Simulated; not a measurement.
# B5Ge3La6, r2SCAN: a self-consistent calculation at fixed positions

Program: an electronic-structure code (development build), plane waves with its own PAW datasets. The cell is a known structure type with other elements put in, at an estimated volume. It was generated, and needn't be a real material.

## Input

Lengths are in Å, energies in eV and positions fractional. Keys for the starting density, mixing and convergence are left out.

```yaml
crystal:
  lattice:
    - [0.0, 3.748789, 0.0]
    - [8.195126, -1.874395, 0.0]
    - [-0.394949, 1.874395, -9.92651]
  atoms:
    - { symbol: B, position: [0.0, 0.0, 0.0] }
    - { symbol: B, position: [0.63163, 0.3821, 0.11884] }
    - { symbol: B, position: [0.36837, 0.6179, 0.88116] }
    - { symbol: B, position: [0.25458, 0.74429, 0.23513] }
    - { symbol: B, position: [0.74542, 0.25571, 0.76487] }
    - { symbol: Ge, position: [0.12737, 0.87969, 0.62495] }
    - { symbol: Ge, position: [0.87263, 0.12031, 0.37505] }
    - { symbol: La, position: [0.04928, 0.4285, 0.32994] }
    - { symbol: La, position: [0.95072, 0.5715, 0.67006] }
    - { symbol: Ge, position: [0.5, 0.5, 0.5] }
    - { symbol: La, position: [0.68374, 0.81456, 0.44708] }
    - { symbol: La, position: [0.31625, 0.18542, 0.55292] }
    - { symbol: La, position: [0.43266, 0.07459, 0.20927] }
    - { symbol: La, position: [0.56734, 0.92541, 0.79073] }
kpoints:
  mp_grid: { grid: [5, 3, 2], shift: [0.0, 0.0, 0.5] }
magnetization:
  spin_polarized: false
scf:
  occupations: { method: fermi_dirac }
  lower_state_search: "off"
hamiltonian:
  pseudopotentials: { kind: paw }
  xc: r2scan
basis:
  ecutwfc: 500
```

## Result

- Free energy: -51254.6324 eV per cell, -3661.0452 eV per atom (its zero depends on the PAW datasets)
- Energy extrapolated to zero smearing: -51254.4277 eV per cell
- Valence electrons: 123
- k-points at the start of the run: 15
- Spin: not polarised

Electrons near each atom are the smooth valence density's integral over a sphere (radii in Å: B 1.15, Ge 1.40, La 1.40). The spheres may overlap, only waves up to 11 Å⁻¹ are summed, and the values aren't ionic charges.

| Atom | Electrons |
|---|---|
| B 1 | 2.15 |
| B 2 | 2.08 |
| B 3 | 2.08 |
| B 4 | 2.18 |
| B 5 | 2.18 |
| Ge 6 | 14.03 |
| Ge 7 | 14.03 |
| La 8 | 8.69 |
| La 9 | 8.69 |
| Ge 10 | 13.94 |
| La 11 | 8.71 |
| La 12 | 8.71 |
| La 13 | 8.61 |
| La 14 | 8.61 |

Long-wave Fourier components of the smooth valence density, as its integral over the cell times exp(-iG·r), in electrons:

| h k l | d, Å | Re | Im |
|---|---|---|---|
| 0 0 1 | 9.927 | -48.4 | 0.00 |
| 0 1 0 | 8.189 | 11.8 | 0.00 |
| 0 1 -1 | 6.444 | 22.9 | 0.00 |
| 0 1 1 | 6.197 | -14.2 | 0.00 |
| 0 0 2 | 4.963 | 1.33 | 0.00 |
| 0 1 -2 | 4.321 | -18.1 | 0.00 |
| 0 1 2 | 4.172 | -0.72 | 0.00 |
| 0 2 0 | 4.094 | 17.5 | 0.00 |
| 0 2 -1 | 3.839 | 7.19 | 0.00 |
| 0 2 1 | 3.733 | -16.6 | 0.00 |
| 1 0 0 | 3.600 | -0.22 | 0.00 |
| 1 -1 1 | 3.600 | -0.22 | 0.00 |
| 1 0 1 | 3.588 | 2.42 | 0.00 |
| 1 -1 0 | 3.588 | 2.42 | 0.00 |

This state isn't known to be the ground state.
